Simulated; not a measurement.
# Y2BaNiF5, RPBE: a self-consistent calculation at fixed positions

Program: an electronic-structure code (development build), plane waves with its own PAW datasets. The cell is a known structure type with other elements put in, at an estimated volume. It was generated, and needn't be a real material.

## Input

Lengths are in Å, energies in eV and positions fractional. Keys for the starting density, mixing and convergence are left out.

```yaml
crystal:
  lattice:
    - [0.0, 5.95659653, 0.0]
    - [3.88698445, 0.0, 0.0]
    - [1.94349272, 2.97829877, -5.86097304]
  atoms:
    - { symbol: "Y", position: [0.7022, 0.2022, 0.5956] }
    - { symbol: "Y", position: [0.2978, 0.7978, 0.4044] }
    - { symbol: Ba, position: [0.0, 0.0, 0.0] }
    - { symbol: Ni, position: [0.5, 0.5, 0.0] }
    - { symbol: F, position: [0.1103, 0.3504, 0.2992] }
    - { symbol: F, position: [0.5905, 0.3504, 0.2992] }
    - { symbol: F, position: [0.8897, 0.6496, 0.7008] }
    - { symbol: F, position: [0.4095, 0.6496, 0.7008] }
    - { symbol: F, position: [0.5, 0.0, 0.0] }
kpoints:
  mp_grid: { grid: [4, 5, 3], shift: [0.5, 0.5, 0.0] }
magnetization:
  spin_polarized: false
scf:
  occupations: { method: methfessel_paxton, width: 0.2365 }
  lower_state_search: "off"
hamiltonian:
  pseudopotentials: { kind: paw }
  xc: rpbe
basis:
  ecutwfc: 420
```

## Result

- Free energy: -23571.9770 eV per cell, -2619.1086 eV per atom (its zero depends on the PAW datasets)
- Energy extrapolated to zero smearing: -23571.9800 eV per cell
- Valence electrons: 85
- k-points at the start of the run: 30
- Spin: not polarised

Electrons near each atom are the smooth valence density's integral over a sphere (radii in Å: Y 1.40, Ba 1.40, Ni 1.38, F 0.96). The spheres may overlap, only waves up to 11 Å⁻¹ are summed, and the values aren't ionic charges.

| Atom | Electrons |
|---|---|
| Y 1 | 8.91 |
| Y 2 | 8.91 |
| Ba 3 | 7.43 |
| Ni 4 | 17.88 |
| F 5 | 6.72 |
| F 6 | 6.72 |
| F 7 | 6.72 |
| F 8 | 6.72 |
| F 9 | 6.78 |

Long-wave Fourier components of the smooth valence density, as its integral over the cell times exp(-iG·r), in electrons:

| h k l | d, Å | Re | Im |
|---|---|---|---|
| 0 0 1 | 5.861 | 7.95 | 0.00 |
| 1 0 1 | 5.310 | -21.8 | 0.00 |
| 1 0 0 | 5.310 | -21.8 | 0.00 |
| 0 1 0 | 3.689 | -14.5 | 0.00 |
| 0 1 1 | 3.689 | -14.5 | 0.00 |
| 1 0 2 | 3.267 | -5.79 | 0.00 |
| 1 0 -1 | 3.267 | -5.78 | 0.00 |
| 1 1 1 | 3.255 | 2.85 | 0.00 |
| 1 -1 0 | 3.255 | 2.85 | 0.00 |
| 2 0 1 | 2.978 | 11.5 | 0.00 |
| 0 0 2 | 2.930 | 8.30 | 0.00 |
| 1 1 0 | 2.846 | 18.9 | 0.00 |
| 1 1 2 | 2.846 | 18.9 | 0.00 |
| 1 -1 1 | 2.846 | 18.9 | 0.00 |

This state isn't known to be the ground state.
